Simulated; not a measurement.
# RbCd4S3, PBE: a self-consistent calculation at fixed positions

Program: an electronic-structure code (development build), plane waves with its own PAW datasets. The cell is a known structure type with other elements put in, at an estimated volume. It was generated, and needn't be a real material.

## Input

Lengths are in Å, energies in eV and positions fractional. Keys for the starting density, mixing and convergence are left out.

```yaml
crystal:
  lattice:
    - [4.461008, 0.0, 0.0]
    - [-2.230504, 3.86335, 0.0]
    - [-2.230504, 1.287783, 12.276276]
  atoms:
    - { symbol: Rb, position: [0.5, 0.5, 0.5] }
    - { symbol: Cd, position: [0.08647, 0.91353, 0.25941] }
    - { symbol: Cd, position: [0.91353, 0.08647, 0.74059] }
    - { symbol: Cd, position: [0.30242, 0.69758, 0.90726] }
    - { symbol: Cd, position: [0.69758, 0.30242, 0.09274] }
    - { symbol: S, position: [0.231, 0.769, 0.693] }
    - { symbol: S, position: [0.769, 0.231, 0.307] }
    - { symbol: S, position: [0.0, 0.0, 0.0] }
kpoints:
  mp_grid: { grid: [5, 5, 2], shift: [0.5, 0.5, 0.5] }
magnetization:
  spin_polarized: false
scf:
  occupations: { method: fermi_dirac }
  lower_state_search: "off"
hamiltonian:
  pseudopotentials: { kind: paw }
  xc: pbe
basis:
  ecutwfc: 420
```

## Result

- Free energy: -38993.6551 eV per cell, -4874.2069 eV per atom (its zero depends on the PAW datasets)
- Energy extrapolated to zero smearing: -38993.5902 eV per cell
- Valence electrons: 107
- k-points at the start of the run: 15
- Spin: not polarised

Electrons near each atom are the smooth valence density's integral over a sphere (radii in Å: Rb 1.40, Cd 1.40, S 1.32). The spheres may overlap, only waves up to 11 Å⁻¹ are summed, and the values aren't ionic charges.

| Atom | Electrons |
|---|---|
| Rb 1 | 7.46 |
| Cd 2 | 18.68 |
| Cd 3 | 18.68 |
| Cd 4 | 18.66 |
| Cd 5 | 18.66 |
| S 6 | 5.29 |
| S 7 | 5.29 |
| S 8 | 5.18 |

Long-wave Fourier components of the smooth valence density, as its integral over the cell times exp(-iG·r), in electrons:

| h k l | d, Å | Re | Im |
|---|---|---|---|
| 0 0 1 | 12.276 | 23.4 | 0.00 |
| 0 0 2 | 6.138 | -16.8 | 0.00 |
| 0 0 3 | 4.092 | 5.23 | 0.00 |
| 0 1 0 | 3.842 | 15.6 | 0.00 |
| 1 0 0 | 3.842 | 15.6 | 0.00 |
| 1 -1 -1 | 3.842 | 15.6 | 0.00 |
| 0 1 1 | 3.781 | -8.12 | 0.00 |
| 1 0 -1 | 3.781 | -8.12 | 0.00 |
| 1 -1 0 | 3.781 | -8.12 | 0.00 |
| 0 1 -1 | 3.562 | 5.06 | 0.00 |
| 1 0 1 | 3.562 | 5.06 | 0.00 |
| 1 -1 -2 | 3.562 | 5.08 | 0.00 |
| 0 1 2 | 3.421 | -53.5 | 0.00 |
| 1 0 -2 | 3.421 | -53.5 | 0.00 |

This state isn't known to be the ground state.
